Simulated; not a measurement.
# Cu3O6Ca6Br6, a composed functional: a self-consistent calculation at fixed positions

Program: an electronic-structure code (development build), plane waves with its own PAW datasets. The cell is a slab in vacuum. It was generated, and needn't be a real material.

## Input

Lengths are in Å, energies in eV and positions fractional. Keys for the starting density, mixing and convergence are left out.

```yaml
crystal:
  lattice:
    - [9.099281, 0.0, 0.0]
    - [0.844871, -3.805472, 0.0]
    - [0.0, 0.0, 27.24089987]
  atoms:
    - { symbol: Cu, position: [0.025934, 0.028384, 0.32834596] }
    - { symbol: Cu, position: [0.133646, 0.911398, 0.46426194] }
    - { symbol: Cu, position: [0.226326, 0.883605, 0.61363432] }
    - { symbol: O, position: [0.084244, 0.992363, 0.40830579] }
    - { symbol: O, position: [0.174895, 0.933667, 0.53954094] }
    - { symbol: O, position: [0.293022, 0.876133, 0.68379693] }
    - { symbol: O, position: [0.014549, 0.496731, 0.32947441] }
    - { symbol: O, position: [0.130996, 0.47368, 0.46283181] }
    - { symbol: O, position: [0.20817, 0.417634, 0.6097675] }
    - { symbol: Ca, position: [0.26318, 0.350887, 0.39074407] }
    - { symbol: Ca, position: [0.359348, 0.301057, 0.51485268] }
    - { symbol: Ca, position: [0.463233, 0.298847, 0.67433374] }
    - { symbol: Ca, position: [0.89312, 0.595761, 0.40968325] }
    - { symbol: Ca, position: [0.996161, 0.482465, 0.55609157] }
    - { symbol: Ca, position: [0.114492, 0.400976, 0.68796919] }
    - { symbol: Br, position: [0.701115, 0.133052, 0.35195543] }
    - { symbol: Br, position: [0.812541, 0.064139, 0.5006199] }
    - { symbol: Br, position: [0.875406, 0.055557, 0.63167225] }
    - { symbol: Br, position: [0.377817, 0.770885, 0.31203081] }
    - { symbol: Br, position: [0.454221, 0.749071, 0.44085936] }
    - { symbol: Br, position: [0.557417, 0.700035, 0.58199781] }
kpoints:
  mp_grid: { grid: [2, 5, 1], shift: [0.5, 0.5, 0.0] }
magnetization:
  spin_polarized: false
scf:
  occupations: { method: fermi_dirac }
  lower_state_search: "off"
hamiltonian:
  pseudopotentials: { kind: paw }
  xc: { exchange: { rpbe: 0.73, b88: 0.27 }, correlation: lda }
efield:
  axis: 3
  dipole_correction: true
basis:
  ecutwfc: 420
```

## Result

- Free energy: -51509.2068 eV per cell, -2452.8194 eV per atom (its zero depends on the PAW datasets)
- Energy extrapolated to zero smearing: -51509.0350 eV per cell
- Valence electrons: 195
- k-points at the start of the run: 5
- Spin: not polarised

Electrons near each atom are the smooth valence density's integral over a sphere (radii in Å: Cu 1.40, O 0.95, Ca 1.40, Br 1.40). The spheres may overlap, only waves up to 11 Å⁻¹ are summed, and the values aren't ionic charges.

| Atom | Electrons |
|---|---|
| Cu 1 | 18.53 |
| Cu 2 | 20.27 |
| Cu 3 | 18.98 |
| O 4 | 5.86 |
| O 5 | 5.66 |
| O 6 | 5.63 |
| O 7 | 5.61 |
| O 8 | 5.79 |
| O 9 | 5.71 |
| Ca 10 | 8.50 |
| Ca 11 | 8.40 |
| Ca 12 | 8.32 |
| Ca 13 | 8.42 |
| Ca 14 | 8.45 |
| Ca 15 | 8.48 |
| Br 16 | 6.05 |
| Br 17 | 6.20 |
| Br 18 | 6.15 |
| Br 19 | 6.02 |
| Br 20 | 6.22 |
| Br 21 | 6.14 |

Long-wave Fourier components of the smooth valence density, as its integral over the cell times exp(-iG·r), in electrons:

| h k l | d, Å | Re | Im |
|---|---|---|---|
| 0 0 1 | 27.241 | -143 | -3.01 |
| 0 0 2 | 13.620 | 34.2 | 3.91 |
| 0 0 3 | 9.080 | 37.3 | -2.37 |
| 1 0 0 | 8.883 | 46.4 | -64.8 |
| 1 0 1 | 8.445 | -20.8 | 28.7 |
| 1 0 -1 | 8.445 | -49.1 | 67.2 |
| 1 0 2 | 7.441 | -4.79 | 8.12 |
| 1 0 -2 | 7.441 | 25.2 | -35.5 |
| 0 0 4 | 6.810 | -32.5 | 1.96 |
| 1 0 3 | 6.350 | 9.95 | -15.2 |
| 1 0 -3 | 6.350 | 5.53 | -0.83 |
| 0 0 5 | 5.448 | -8.25 | -7.36 |
| 1 0 4 | 5.405 | 5.03 | -1.21 |
| 1 0 -4 | 5.405 | -20.4 | 14.7 |

This state isn't known to be the ground state.
